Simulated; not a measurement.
# F6YCs2Na, a composed functional: a self-consistent calculation at fixed positions

Program: an electronic-structure code (development build), plane waves with its own PAW datasets. The cell is a known structure type with other elements put in, at an estimated volume, with no exact symmetry. It was generated, and needn't be a real material.

## Input

Lengths are in Å, energies in eV and positions fractional. Keys for the starting density, mixing and convergence are left out.

```yaml
crystal:
  lattice:
    - [-0.01690112, 4.49402481, 4.70926225]
    - [4.40663696, 0.02239155, 4.66996856]
    - [4.42817193, 4.4762671, 0.00085658]
  atoms:
    - { symbol: F, position: [0.769872, 0.267414, 0.247864] }
    - { symbol: F, position: [0.255464, 0.783619, 0.199713] }
    - { symbol: F, position: [0.245583, 0.735673, 0.755539] }
    - { symbol: F, position: [0.744345, 0.254684, 0.752047] }
    - { symbol: F, position: [0.277448, 0.267473, 0.7323] }
    - { symbol: F, position: [0.752145, 0.728494, 0.294169] }
    - { symbol: "Y", position: [0.005244, 0.004254, 0.998932] }
    - { symbol: Cs, position: [0.217876, 0.241651, 0.272316] }
    - { symbol: Cs, position: [0.760471, 0.745731, 0.761511] }
    - { symbol: Na, position: [0.521418, 0.464403, 0.494526] }
kpoints:
  mp_grid: { grid: [4, 4, 4], shift: [0.5, 0.5, 0.5] }
magnetization:
  spin_polarized: false
scf:
  occupations: { method: gaussian, width: 0.0995 }
  lower_state_search: "off"
hamiltonian:
  pseudopotentials: { kind: paw }
  xc: { exchange: r2scan, correlation: pbesol }
basis:
  ecutwfc: 500
```

## Result

- Free energy: -21634.1818 eV per cell, -2163.4182 eV per atom (its zero depends on the PAW datasets)
- Energy extrapolated to zero smearing: -21634.1818 eV per cell
- Valence electrons: 80
- k-points at the start of the run: 32
- Spin: not polarised

Electrons near each atom are the smooth valence density's integral over a sphere (radii in Å: F 0.96, Y 1.40, Cs 1.40, Na 1.40). The spheres may overlap, only waves up to 11 Å⁻¹ are summed, and the values aren't ionic charges.

| Atom | Electrons |
|---|---|
| F 1 | 6.77 |
| F 2 | 6.78 |
| F 3 | 6.74 |
| F 4 | 6.75 |
| F 5 | 6.74 |
| F 6 | 6.72 |
| Y 7 | 8.84 |
| Cs 8 | 6.71 |
| Cs 9 | 6.70 |
| Na 10 | 8.70 |

Long-wave Fourier components of the smooth valence density, as its integral over the cell times exp(-iG·r), in electrons:

| h k l | d, Å | Re | Im |
|---|---|---|---|
| 1 0 0 | 5.253 | 1.22 | 0.96 |
| 1 1 1 | 5.228 | -2.86 | -1.15 |
| 0 0 1 | 5.227 | -0.45 | 0.43 |
| 0 1 0 | 5.194 | -1.39 | -2.11 |
| 1 1 0 | 4.689 | 17.1 | -2.19 |
| 1 0 1 | 4.474 | 17.2 | -5.53 |
| 0 1 1 | 4.426 | 16.9 | 2.23 |
| 2 1 1 | 3.251 | 7.68 | 1.13 |
| 1 0 -1 | 3.232 | 7.62 | -1.36 |
| 0 1 -1 | 3.223 | 8.89 | 4.08 |
| 1 2 1 | 3.205 | 7.71 | 3.76 |
| 1 1 2 | 3.148 | 7.30 | -3.78 |
| 1 -1 0 | 3.145 | 6.99 | -4.41 |
| 2 1 0 | 2.813 | 0.91 | -0.97 |

This state isn't known to be the ground state.
